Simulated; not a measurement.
# SeBi2, a composed functional: a self-consistent calculation at fixed positions

Program: an electronic-structure code (development build), plane waves with its own PAW datasets. The cell is a known structure type with other elements put in, at an estimated volume. It was generated, and needn't be a real material.

## Input

Lengths are in Å, energies in eV and positions fractional. Keys for the starting density, mixing and convergence are left out.

```yaml
crystal:
  lattice:
    - [0.0, 3.75073, 3.75073]
    - [3.75073, 0.0, 3.75073]
    - [3.75073, 3.75073, 0.0]
  atoms:
    - { symbol: Se, position: [0.0, 0.0, 0.0] }
    - { symbol: Bi, position: [0.25, 0.25, 0.25] }
    - { symbol: Bi, position: [0.75, 0.75, 0.75] }
kpoints:
  mp_grid: { grid: [4, 4, 4], shift: [0.0, 0.0, 0.0] }
magnetization:
  spin_polarized: false
scf:
  occupations: { method: fermi_dirac }
  lower_state_search: "off"
hamiltonian:
  pseudopotentials: { kind: paw }
  xc: { exchange: { b88: 0.48, rpbe: 0.52 }, correlation: pbesol }
basis:
  ecutwfc: 420
```

## Result

- Free energy: -30368.3877 eV per cell, -10122.7959 eV per atom (its zero depends on the PAW datasets)
- Energy extrapolated to zero smearing: -30368.3207 eV per cell
- Valence electrons: 46
- k-points at the start of the run: 8
- Spin: not polarised

Electrons near each atom are the smooth valence density's integral over a sphere (radii in Å: Se 1.40, Bi 1.40). The spheres may overlap, only waves up to 11 Å⁻¹ are summed, and the values aren't ionic charges.

| Atom | Electrons |
|---|---|
| Se 1 | 14.77 |
| Bi 2 | 12.65 |
| Bi 3 | 12.65 |

Long-wave Fourier components of the smooth valence density, as its integral over the cell times exp(-iG·r), in electrons:

| h k l | d, Å | Re | Im |
|---|---|---|---|
| 1 1 1 | 4.331 | 13.1 | 0.00 |
| 0 1 0 | 4.331 | 13.1 | 0.00 |
| 1 0 0 | 4.331 | 13.1 | 0.00 |
| 0 0 1 | 4.331 | 13.1 | 0.00 |
| 0 1 1 | 3.751 | -6.96 | 0.00 |
| 1 0 1 | 3.751 | -6.96 | 0.00 |
| 1 1 0 | 3.751 | -6.96 | 0.00 |
| 1 1 2 | 2.652 | 23.5 | 0.00 |
| 1 -1 0 | 2.652 | 23.5 | 0.00 |
| 0 1 -1 | 2.652 | 23.5 | 0.00 |
| 1 0 -1 | 2.652 | 23.5 | 0.00 |
| 1 2 1 | 2.652 | 23.5 | 0.00 |
| 2 1 1 | 2.652 | 23.5 | 0.00 |
| 1 2 2 | 2.262 | 8.66 | 0.00 |

This state isn't known to be the ground state.
